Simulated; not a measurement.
# Li2PbSiS4, r2SCAN: a self-consistent calculation at fixed positions

Program: an electronic-structure code (development build), plane waves with its own PAW datasets. The cell matches entry 2022291 of the Crystallography Open Database, at 1.008 times its volume per atom.

## Input

Lengths are in Å, energies in eV and positions fractional. Keys for the starting density, mixing and convergence are left out.

```yaml
crystal:
  lattice:
    - [-3.239602, 3.239602, 3.877064]
    - [3.239602, -3.239602, 3.877064]
    - [3.239602, 3.239602, -3.877064]
  atoms:
    - { symbol: Li, position: [0.75, 0.25, 0.5] }
    - { symbol: Li, position: [0.25, 0.75, 0.5] }
    - { symbol: Pb, position: [0.5, 0.5, 0.0] }
    - { symbol: Si, position: [0.0, 0.0, 0.0] }
    - { symbol: S, position: [0.34781, 0.34781, 0.38182] }
    - { symbol: S, position: [0.65219, 0.03401, 0.0] }
    - { symbol: S, position: [0.96599, 0.96599, 0.61818] }
    - { symbol: S, position: [0.03401, 0.65219, 0.0] }
kpoints:
  mp_grid: { grid: [4, 4, 4], shift: [0.0, 0.0, 0.0] }
magnetization:
  spin_polarized: false
scf:
  occupations: { method: fermi_dirac, width: 0.0342 }
  lower_state_search: "off"
hamiltonian:
  pseudopotentials: { kind: paw }
  xc: r2scan
basis:
  ecutwfc: 500
```

## Result

- Free energy: -16602.1935 eV per cell, -2075.2742 eV per atom (its zero depends on the PAW datasets)
- Energy extrapolated to zero smearing: -16602.1935 eV per cell
- Valence electrons: 48
- k-points at the start of the run: 13
- Spin: not polarised

Electrons near each atom are the smooth valence density's integral over a sphere (radii in Å: Li 1.40, Pb 1.40, Si 1.40, S 1.32). The spheres may overlap, only waves up to 11 Å⁻¹ are summed, and the values aren't ionic charges.

| Atom | Electrons |
|---|---|
| Li 1 | 2.80 |
| Li 2 | 2.80 |
| Pb 3 | 11.76 |
| Si 4 | 4.07 |
| S 5 | 5.46 |
| S 6 | 5.46 |
| S 7 | 5.46 |
| S 8 | 5.46 |

Long-wave Fourier components of the smooth valence density, as its integral over the cell times exp(-iG·r), in electrons:

| h k l | d, Å | Re | Im |
|---|---|---|---|
| 0 1 0 | 4.972 | -4.63 | 0.00 |
| 0 1 -1 | 4.972 | -4.63 | 0.00 |
| 1 0 0 | 4.972 | -4.63 | 0.00 |
| 1 0 -1 | 4.972 | -4.63 | 0.00 |
| 1 -1 0 | 4.582 | 10.1 | 0.00 |
| 0 0 1 | 4.582 | 10.1 | 0.00 |
| 1 1 -1 | 3.877 | 0.83 | 0.00 |
| 1 -1 -1 | 3.240 | 4.11 | 0.00 |
| 1 -1 1 | 3.240 | 4.11 | 0.00 |
| 0 2 -1 | 2.960 | 11.4 | -8.38 |
| 1 1 0 | 2.960 | 11.4 | 8.38 |
| 1 1 -2 | 2.960 | 11.4 | 8.38 |
| 2 0 -1 | 2.960 | 11.4 | -8.38 |
| 0 1 1 | 2.714 | -7.34 | 4.73 |

This state isn't known to be the ground state.
